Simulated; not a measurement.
# SnFeF6, PBE: a self-consistent calculation at fixed positions

Program: an electronic-structure code (development build), plane waves with its own PAW datasets. The cell is a known structure type with other elements put in, at an estimated volume. It was generated, and needn't be a real material.

## Input

Lengths are in Å, energies in eV and positions fractional. Keys for the starting density, mixing and convergence are left out.

```yaml
crystal:
  lattice:
    - [2.690622, 4.660286, 0.0]
    - [-2.690622, 4.660286, 0.0]
    - [0.0, -3.106857, 4.686953]
  atoms:
    - { symbol: Sn, position: [0.0, 0.0, 0.0] }
    - { symbol: Fe, position: [0.5, 0.5, 0.5] }
    - { symbol: F, position: [0.421, 0.809, 0.249] }
    - { symbol: F, position: [0.019, 0.421, 0.249] }
    - { symbol: F, position: [0.809, 0.019, 0.249] }
    - { symbol: F, position: [0.579, 0.191, 0.751] }
    - { symbol: F, position: [0.981, 0.579, 0.751] }
    - { symbol: F, position: [0.191, 0.981, 0.751] }
kpoints:
  mp_grid: { grid: [4, 4, 4], shift: [0.0, 0.0, 0.5] }
magnetization:
  spin_polarized: false
scf:
  occupations: { method: gaussian, width: 0.077 }
  lower_state_search: "off"
hamiltonian:
  pseudopotentials: { kind: paw }
  xc: pbe
basis:
  ecutwfc: 420
```

## Result

- Free energy: -15351.3755 eV per cell, -1918.9219 eV per atom (its zero depends on the PAW datasets)
- Energy extrapolated to zero smearing: -15351.3754 eV per cell
- Valence electrons: 72
- k-points at the start of the run: 12
- Spin: not polarised

Electrons near each atom are the smooth valence density's integral over a sphere (radii in Å: Sn 1.40, Fe 1.40, F 0.96). The spheres may overlap, only waves up to 11 Å⁻¹ are summed, and the values aren't ionic charges.

| Atom | Electrons |
|---|---|
| Sn 1 | 12.51 |
| Fe 2 | 14.52 |
| F 3 | 6.65 |
| F 4 | 6.65 |
| F 5 | 6.65 |
| F 6 | 6.65 |
| F 7 | 6.65 |
| F 8 | 6.65 |

Long-wave Fourier components of the smooth valence density, as its integral over the cell times exp(-iG·r), in electrons:

| h k l | d, Å | Re | Im |
|---|---|---|---|
| 0 0 1 | 4.687 | -2.65 | 0.00 |
| 0 1 0 | 4.424 | 3.05 | 0.00 |
| 1 1 -1 | 4.424 | 3.05 | 0.00 |
| 1 0 0 | 4.424 | 3.05 | 0.00 |
| 0 1 -1 | 3.884 | 18.0 | 0.00 |
| 1 1 0 | 3.884 | 18.0 | 0.00 |
| 1 0 -1 | 3.884 | 18.0 | 0.00 |
| 0 1 1 | 2.806 | 22.0 | 0.00 |
| 1 0 1 | 2.806 | 22.0 | 0.00 |
| 1 1 -2 | 2.806 | 22.0 | 0.00 |
| 1 2 -1 | 2.691 | 4.34 | 0.00 |
| 1 -1 0 | 2.691 | 4.34 | 0.00 |
| 2 1 -1 | 2.691 | 4.34 | 0.00 |
| 0 1 -2 | 2.408 | -7.86 | 0.00 |

This state isn't known to be the ground state.
